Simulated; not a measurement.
# Os2As4, r2SCAN: a self-consistent calculation at fixed positions

Program: an electronic-structure code (development build), plane waves with its own PAW datasets. The cell is a known structure type with other elements put in, at an estimated volume. It was generated, and needn't be a real material.

## Input

Lengths are in Å, energies in eV and positions fractional. Keys for the starting density, mixing and convergence are left out.

```yaml
crystal:
  lattice:
    - [6.070054, 0.0, 0.0]
    - [0.0, 3.72186, 0.0]
    - [0.0, 0.0, 5.282139]
  atoms:
    - { symbol: Os, position: [0.0, 0.0, 0.1535] }
    - { symbol: Os, position: [0.5, 0.5, 0.8465] }
    - { symbol: As, position: [0.808, 0.0, 0.632] }
    - { symbol: As, position: [0.192, 0.0, 0.632] }
    - { symbol: As, position: [0.308, 0.5, 0.368] }
    - { symbol: As, position: [0.692, 0.5, 0.368] }
kpoints:
  mp_grid: { grid: [3, 5, 4], shift: [0.0, 0.5, 0.0] }
magnetization:
  spin_polarized: false
scf:
  occupations: { method: fermi_dirac }
  lower_state_search: "off"
hamiltonian:
  pseudopotentials: { kind: paw }
  xc: r2scan
basis:
  ecutwfc: 500
```

## Result

- Free energy: -42243.6532 eV per cell, -7040.6089 eV per atom (its zero depends on the PAW datasets)
- Energy extrapolated to zero smearing: -42243.5117 eV per cell
- Valence electrons: 92
- k-points at the start of the run: 18
- Spin: not polarised

Electrons near each atom are the smooth valence density's integral over a sphere (radii in Å: Os 1.40, As 1.40). The spheres may overlap, only waves up to 11 Å⁻¹ are summed, and the values aren't ionic charges.

| Atom | Electrons |
|---|---|
| Os 1 | 14.49 |
| Os 2 | 14.49 |
| As 3 | 14.30 |
| As 4 | 14.30 |
| As 5 | 14.30 |
| As 6 | 14.30 |

Long-wave Fourier components of the smooth valence density, as the integral over the cell of the density times exp(-iG·r), in electrons:

| h k l | d, Å | Re | Im |
|---|---|---|---|
| 0 0 1 | 5.282 | -19.7 | 0.00 |
| 1 0 1 | 3.985 | 0.00 | -6.64 |
| 1 0 -1 | 3.985 | 0.00 | 6.64 |
| 1 1 0 | 3.173 | 34.0 | 0.00 |
| 1 -1 0 | 3.173 | 34.0 | 0.00 |
| 0 1 1 | 3.042 | 0.00 | 14.6 |
| 0 1 -1 | 3.042 | 0.00 | -14.6 |
| 2 0 0 | 3.035 | -11.7 | 0.00 |
| 1 1 1 | 2.720 | 0.13 | 0.00 |
| 1 1 -1 | 2.720 | 0.13 | 0.00 |
| 1 -1 1 | 2.720 | 0.13 | 0.00 |
| 1 -1 -1 | 2.720 | 0.13 | 0.00 |
| 0 0 2 | 2.641 | -8.85 | 0.00 |
| 2 0 1 | 2.632 | 27.3 | 0.00 |

This state isn't known to be the ground state.
